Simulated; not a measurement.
# Tl3La, r2SCAN: a self-consistent calculation at fixed positions

Program: an electronic-structure code (development build), plane waves with its own PAW datasets. The cell is disordered. It was generated, and needn't be a real material.

## Input

Lengths are in Å, energies in eV and positions fractional. Keys for the starting density, mixing and convergence are left out.

```yaml
crystal:
  lattice:
    - [5.004635, -0.293757, -0.501242]
    - [-0.231697, 4.710856, -0.072259]
    - [0.25992, 0.168998, 4.935751]
  atoms:
    - { symbol: Tl, position: [0.731344, 0.261672, 0.3112] }
    - { symbol: Tl, position: [0.242836, 0.125888, 0.59386] }
    - { symbol: Tl, position: [0.747743, 0.758602, 0.6518] }
    - { symbol: La, position: [0.25419, 0.62221, 0.057915] }
kpoints:
  mp_grid: { grid: [4, 4, 4], shift: [0.5, 0.0, 0.5] }
magnetization:
  spin_polarized: false
scf:
  occupations: { method: fermi_dirac }
  lower_state_search: "off"
hamiltonian:
  pseudopotentials: { kind: paw }
  xc: r2scan
basis:
  ecutwfc: 500
```

## Result

- Free energy: -40640.9823 eV per cell, -10160.2456 eV per atom (its zero depends on the PAW datasets)
- Energy extrapolated to zero smearing: -40640.9467 eV per cell
- Valence electrons: 50
- k-points at the start of the run: 32
- Spin: not polarised

Electrons near each atom are the smooth valence density's integral over a sphere (radii in Å: Tl 1.40, La 1.40). The spheres may overlap, only waves up to 11 Å⁻¹ are summed, and the values aren't ionic charges.

| Atom | Electrons |
|---|---|
| Tl 1 | 11.44 |
| Tl 2 | 11.45 |
| Tl 3 | 11.43 |
| La 4 | 8.17 |

Long-wave Fourier components of the smooth valence density, as its integral over the cell times exp(-iG·r), in electrons:

| h k l | d, Å | Re | Im |
|---|---|---|---|
| 1 0 0 | 5.004 | -1.07 | 2.80 |
| 0 0 1 | 4.939 | -11.2 | 1.98 |
| 0 1 0 | 4.691 | 1.75 | -2.21 |
| 1 -1 0 | 3.617 | 2.82 | -2.77 |
| 1 0 -1 | 3.602 | -3.67 | -6.78 |
| 1 0 1 | 3.434 | 3.53 | -4.41 |
| 0 1 1 | 3.420 | -17.3 | 11.4 |
| 0 1 -1 | 3.382 | 1.63 | 0.91 |
| 1 1 0 | 3.256 | -1.99 | -1.79 |
| 1 -1 -1 | 2.980 | -10.1 | -8.94 |
| 1 -1 1 | 2.860 | -5.76 | 21.1 |
| 1 1 -1 | 2.748 | 3.59 | 19.8 |
| 1 1 1 | 2.690 | 10.1 | -8.11 |
| 2 0 0 | 2.502 | -19.1 | -1.75 |

This state isn't known to be the ground state.
